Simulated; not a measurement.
# F6FeSn, PBE: a self-consistent calculation at fixed positions

Program: an electronic-structure code (development build), plane waves with its own PAW datasets. The cell is strained, with displaced atoms. It was generated, and needn't be a real material.

## Input

Lengths are in Å, energies in eV and positions fractional. Keys for the starting density, mixing and convergence are left out.

```yaml
crystal:
  lattice:
    - [5.395326, -0.002142, -0.02259]
    - [-2.699518, 4.647961, 0.030766]
    - [-2.718375, 1.570033, 4.811416]
  atoms:
    - { symbol: F, position: [0.408546, 0.977913, 0.247916] }
    - { symbol: F, position: [0.01456, 0.19652, 0.252738] }
    - { symbol: F, position: [0.801558, 0.588357, 0.252518] }
    - { symbol: F, position: [0.575578, 0.00534, 0.742083] }
    - { symbol: F, position: [0.963145, 0.788859, 0.750902] }
    - { symbol: F, position: [0.199382, 0.413159, 0.75516] }
    - { symbol: Fe, position: [0.470114, 0.507154, 0.452295] }
    - { symbol: Sn, position: [0.990174, 0.982151, 0.97251] }
kpoints:
  mp_grid: { grid: [4, 4, 4], shift: [0.0, 0.5, 0.0] }
magnetization:
  spin_polarized: false
scf:
  occupations: { method: gaussian, width: 0.118 }
  lower_state_search: "off"
hamiltonian:
  pseudopotentials: { kind: paw }
  xc: pbe
basis:
  ecutwfc: 420
```

## Result

- Free energy: -15351.1679 eV per cell, -1918.8960 eV per atom (its zero depends on the PAW datasets)
- Energy extrapolated to zero smearing: -15351.1584 eV per cell
- Valence electrons: 72
- k-points at the start of the run: 32
- Spin: not polarised

Electrons near each atom are the smooth valence density's integral over a sphere (radii in Å: F 0.96, Fe 1.40, Sn 1.40). The spheres may overlap, only waves up to 11 Å⁻¹ are summed, and the values aren't ionic charges.

| Atom | Electrons |
|---|---|
| F 1 | 6.64 |
| F 2 | 6.60 |
| F 3 | 6.65 |
| F 4 | 6.66 |
| F 5 | 6.70 |
| F 6 | 6.65 |
| Fe 7 | 14.55 |
| Sn 8 | 12.52 |

Long-wave Fourier components of the smooth valence density, as its integral over the cell times exp(-iG·r), in electrons:

| h k l | d, Å | Re | Im |
|---|---|---|---|
| 0 0 1 | 4.793 | -2.64 | -2.19 |
| 1 -1 -1 | 4.454 | 3.32 | -1.62 |
| 1 0 0 | 4.433 | 2.77 | -1.53 |
| 0 1 0 | 4.411 | 2.38 | 2.57 |
| 1 0 -1 | 3.919 | 18.6 | -2.40 |
| 0 1 1 | 3.918 | 16.7 | 5.35 |
| 1 -1 0 | 3.895 | 18.7 | 2.63 |
| 1 -1 -2 | 2.864 | 20.0 | -7.90 |
| 1 0 1 | 2.843 | 20.2 | 6.16 |
| 0 1 -1 | 2.832 | 21.3 | -3.76 |
| 2 -1 -1 | 2.698 | 1.95 | -0.88 |
| 1 -2 -1 | 2.687 | 7.07 | -3.12 |
| 1 1 0 | 2.686 | 2.86 | 2.15 |
| 0 1 2 | 2.455 | -6.41 | -3.92 |

This state isn't known to be the ground state.
